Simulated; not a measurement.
# RbCd4As3, a composed functional: a self-consistent calculation at fixed positions

Program: an electronic-structure code (development build), plane waves with its own PAW datasets. The cell is disordered. It was generated, and needn't be a real material.

## Input

Lengths are in Å, energies in eV and positions fractional. Keys for the starting density, mixing and convergence are left out.

```yaml
crystal:
  lattice:
    - [6.092533, 1.070829, 1.234767]
    - [0.450529, 6.498954, -0.729696]
    - [0.095474, -1.166747, 5.688765]
  atoms:
    - { symbol: Rb, position: [0.432552, 0.672424, 0.839629] }
    - { symbol: Cd, position: [0.143659, 0.321389, 0.547396] }
    - { symbol: Cd, position: [0.830069, 0.967992, 0.859814] }
    - { symbol: Cd, position: [0.302947, 0.244352, 0.0062] }
    - { symbol: Cd, position: [0.540187, 0.924761, 0.40783] }
    - { symbol: As, position: [0.849869, 0.415907, 0.015825] }
    - { symbol: As, position: [0.000533, 0.689413, 0.350122] }
    - { symbol: As, position: [0.774836, 0.23594, 0.363226] }
kpoints:
  mp_grid: { grid: [3, 3, 4], shift: [0.0, 0.0, 0.5] }
magnetization:
  spin_polarized: false
scf:
  occupations: { method: fermi_dirac }
  lower_state_search: "off"
hamiltonian:
  pseudopotentials: { kind: paw }
  xc: { exchange: r2scan, correlation: pbe }
basis:
  ecutwfc: 500
```

## Result

- Free energy: -50939.3601 eV per cell, -6367.4200 eV per atom (its zero depends on the PAW datasets)
- Energy extrapolated to zero smearing: -50939.3046 eV per cell
- Valence electrons: 134
- k-points at the start of the run: 18
- Spin: not polarised

Electrons near each atom are the smooth valence density's integral over a sphere (radii in Å: Rb 1.40, Cd 1.40, As 1.40). The spheres may overlap, only waves up to 11 Å⁻¹ are summed, and the values aren't ionic charges.

| Atom | Electrons |
|---|---|
| Rb 1 | 7.52 |
| Cd 2 | 18.66 |
| Cd 3 | 18.62 |
| Cd 4 | 18.67 |
| Cd 5 | 18.64 |
| As 6 | 13.97 |
| As 7 | 13.87 |
| As 8 | 13.90 |

Long-wave Fourier components of the smooth valence density, as its integral over the cell times exp(-iG·r), in electrons:

| h k l | d, Å | Re | Im |
|---|---|---|---|
| 0 1 0 | 5.982 | 7.60 | -23.6 |
| 1 0 0 | 5.957 | 13.4 | 10.3 |
| 0 0 1 | 5.342 | -2.45 | -7.83 |
| 1 1 0 | 4.988 | -32.5 | 8.15 |
| 0 1 -1 | 4.962 | -4.89 | -12.5 |
| 1 0 1 | 4.609 | 5.56 | 4.41 |
| 1 -1 1 | 3.818 | 4.20 | 11.5 |
| 1 1 -1 | 3.807 | 13.5 | -5.19 |
| 1 -1 0 | 3.725 | -6.02 | 22.6 |
| 1 0 -1 | 3.549 | -6.41 | 1.59 |
| 1 1 1 | 3.504 | 8.48 | 6.77 |
| 0 1 1 | 3.423 | -3.48 | -4.23 |
| 0 2 -1 | 3.130 | 15.0 | -19.4 |
| 1 2 0 | 3.042 | -13.2 | 27.6 |

This state isn't known to be the ground state.
